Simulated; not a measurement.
# S8Na4As4, a composed functional: a self-consistent calculation at fixed positions

Program: an electronic-structure code (development build), plane waves with its own PAW datasets. The cell is a slab in vacuum. It was generated, and needn't be a real material.

## Input

Lengths are in Å, energies in eV and positions fractional. Keys for the starting density, mixing and convergence are left out.

```yaml
crystal:
  lattice:
    - [5.423082, 0.0, 0.0]
    - [0.063767, -10.998581, 0.0]
    - [0.0, 0.0, 20.98453639]
  atoms:
    - { symbol: S, position: [0.236501, 0.125974, 0.4552822] }
    - { symbol: S, position: [0.284914, 0.646319, 0.41376775] }
    - { symbol: S, position: [0.78117, 0.887259, 0.40506018] }
    - { symbol: S, position: [0.762567, 0.368815, 0.44764691] }
    - { symbol: Na, position: [0.758953, 0.111341, 0.43172907] }
    - { symbol: Na, position: [0.793511, 0.621057, 0.4141733] }
    - { symbol: Na, position: [0.286439, 0.899924, 0.4257518] }
    - { symbol: Na, position: [0.231014, 0.399592, 0.43845154] }
    - { symbol: S, position: [0.659175, 0.154754, 0.57316964] }
    - { symbol: S, position: [0.8629, 0.672783, 0.56128416] }
    - { symbol: S, position: [0.404756, 0.82149, 0.55596733] }
    - { symbol: S, position: [0.182525, 0.357307, 0.56372002] }
    - { symbol: As, position: [0.210611, 0.12578, 0.55609916] }
    - { symbol: As, position: [0.302607, 0.617476, 0.59493982] }
    - { symbol: As, position: [0.837361, 0.849408, 0.57165665] }
    - { symbol: As, position: [0.743174, 0.360688, 0.55136996] }
kpoints:
  mp_grid: { grid: [4, 2, 1], shift: [0.0, 0.5, 0.0] }
magnetization:
  spin_polarized: false
scf:
  occupations: { method: gaussian, width: 0.0268 }
  lower_state_search: "off"
hamiltonian:
  pseudopotentials: { kind: paw }
  xc:
    exchange: { pbe: { weight: 1.0, kappa: 0.581, mu: 0.1344 } }
    correlation: lda
efield:
  axis: 3
  dipole_correction: true
basis:
  ecutwfc: 420
```

## Result

- Free energy: -32542.7461 eV per cell, -2033.9216 eV per atom (its zero depends on the PAW datasets)
- Energy extrapolated to zero smearing: -32542.7436 eV per cell
- Valence electrons: 144
- k-points at the start of the run: 4
- Spin: not polarised

Electrons near each atom are the smooth valence density's integral over a sphere (radii in Å: S 1.32, Na 1.40, As 1.40). The spheres may overlap, only waves up to 11 Å⁻¹ are summed, and the values aren't ionic charges.

| Atom | Electrons |
|---|---|
| S 1 | 5.47 |
| S 2 | 5.10 |
| S 3 | 5.12 |
| S 4 | 5.42 |
| Na 5 | 8.38 |
| Na 6 | 8.28 |
| Na 7 | 8.37 |
| Na 8 | 8.35 |
| S 9 | 5.27 |
| S 10 | 5.54 |
| S 11 | 5.21 |
| S 12 | 5.26 |
| As 13 | 13.97 |
| As 14 | 13.61 |
| As 15 | 14.21 |
| As 16 | 14.07 |

Long-wave Fourier components of the smooth valence density, as the integral over the cell of the density times exp(-iG·r), in electrons:

| h k l | d, Å | Re | Im |
|---|---|---|---|
| 0 0 1 | 20.985 | -128 | 8.18 |
| 0 1 0 | 10.999 | -0.45 | 1.54 |
| 0 0 2 | 10.492 | 87.3 | -14.6 |
| 0 1 1 | 9.742 | -0.26 | -1.01 |
| 0 1 -1 | 9.742 | -0.19 | 3.76 |
| 0 1 2 | 7.592 | 2.02 | -5.25 |
| 0 1 -2 | 7.592 | 1.65 | -11.9 |
| 0 0 3 | 6.995 | -33.6 | 17.9 |
| 0 1 3 | 5.902 | -3.73 | 14.0 |
| 0 1 -3 | 5.902 | -3.01 | 18.5 |
| 0 2 0 | 5.499 | -7.98 | -1.25 |
| 1 0 0 | 5.423 | 6.03 | -0.28 |
| 0 2 1 | 5.320 | 9.46 | -7.66 |
| 0 2 -1 | 5.320 | 5.34 | 7.11 |

This state isn't known to be the ground state.
